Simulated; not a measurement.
# Ga6Hf4, PBE: a self-consistent calculation at fixed positions

Program: an electronic-structure code (development build), plane waves with its own PAW datasets. The cell is disordered. It was generated, and needn't be a real material.

## Input

Lengths are in Å, energies in eV and positions fractional. Keys for the starting density, mixing and convergence are left out.

```yaml
crystal:
  lattice:
    - [6.605208, 0.594647, -0.46816]
    - [0.648095, 5.518923, -0.565716]
    - [-0.335728, 0.57817, 5.012001]
  atoms:
    - { symbol: Ga, position: [0.069954, 0.278691, 0.416476] }
    - { symbol: Ga, position: [0.308193, 0.279706, 0.809918] }
    - { symbol: Hf, position: [0.463976, 0.104744, 0.326507] }
    - { symbol: Hf, position: [0.75324, 0.313601, 0.706357] }
    - { symbol: Hf, position: [0.013545, 0.611897, 0.013739] }
    - { symbol: Hf, position: [0.326723, 0.652008, 0.483711] }
    - { symbol: Ga, position: [0.116797, 0.046178, 0.028199] }
    - { symbol: Ga, position: [0.604174, 0.935313, 0.872649] }
    - { symbol: Ga, position: [0.690629, 0.646275, 0.297096] }
    - { symbol: Ga, position: [0.926583, 0.866679, 0.537141] }
kpoints:
  mp_grid: { grid: [3, 4, 4], shift: [0.5, 0.5, 0.0] }
magnetization:
  spin_polarized: false
scf:
  occupations: { method: fermi_dirac }
  lower_state_search: "off"
hamiltonian:
  pseudopotentials: { kind: paw }
  xc: pbe
basis:
  ecutwfc: 420
```

## Result

- Free energy: -85582.0948 eV per cell, -8558.2095 eV per atom (its zero depends on the PAW datasets)
- Energy extrapolated to zero smearing: -85581.9845 eV per cell
- Valence electrons: 182
- k-points at the start of the run: 24
- Spin: not polarised

Electrons near each atom are the smooth valence density's integral over a sphere (radii in Å: Ga 1.40, Hf 1.40). The spheres may overlap, only waves up to 11 Å⁻¹ are summed, and the values aren't ionic charges.

| Atom | Electrons |
|---|---|
| Ga 1 | 12.47 |
| Ga 2 | 12.56 |
| Hf 3 | 24.23 |
| Hf 4 | 24.14 |
| Hf 5 | 24.19 |
| Hf 6 | 24.06 |
| Ga 7 | 12.41 |
| Ga 8 | 12.31 |
| Ga 9 | 12.37 |
| Ga 10 | 12.32 |

Long-wave Fourier components of the smooth valence density, as its integral over the cell times exp(-iG·r), in electrons:

| h k l | d, Å | Re | Im |
|---|---|---|---|
| 1 0 0 | 6.444 | 2.27 | -5.13 |
| 0 1 0 | 5.457 | -3.22 | -5.27 |
| 0 0 1 | 5.014 | -17.1 | 0.20 |
| 1 1 0 | 4.686 | -17.1 | 9.81 |
| 1 0 -1 | 4.232 | 40.4 | -4.39 |
| 1 -1 0 | 3.786 | -20.1 | -10.5 |
| 0 1 1 | 3.753 | 19.8 | -4.70 |
| 1 0 1 | 3.730 | 6.42 | 10.3 |
| 0 1 -1 | 3.634 | -12.9 | 9.51 |
| 1 1 -1 | 3.543 | -23.5 | -19.5 |
| 1 1 1 | 3.316 | -35.1 | 28.0 |
| 2 0 0 | 3.222 | 7.04 | 2.22 |
| 1 -1 -1 | 3.175 | 6.06 | -12.8 |
| 2 1 0 | 3.076 | 18.2 | 1.68 |

This state isn't known to be the ground state.
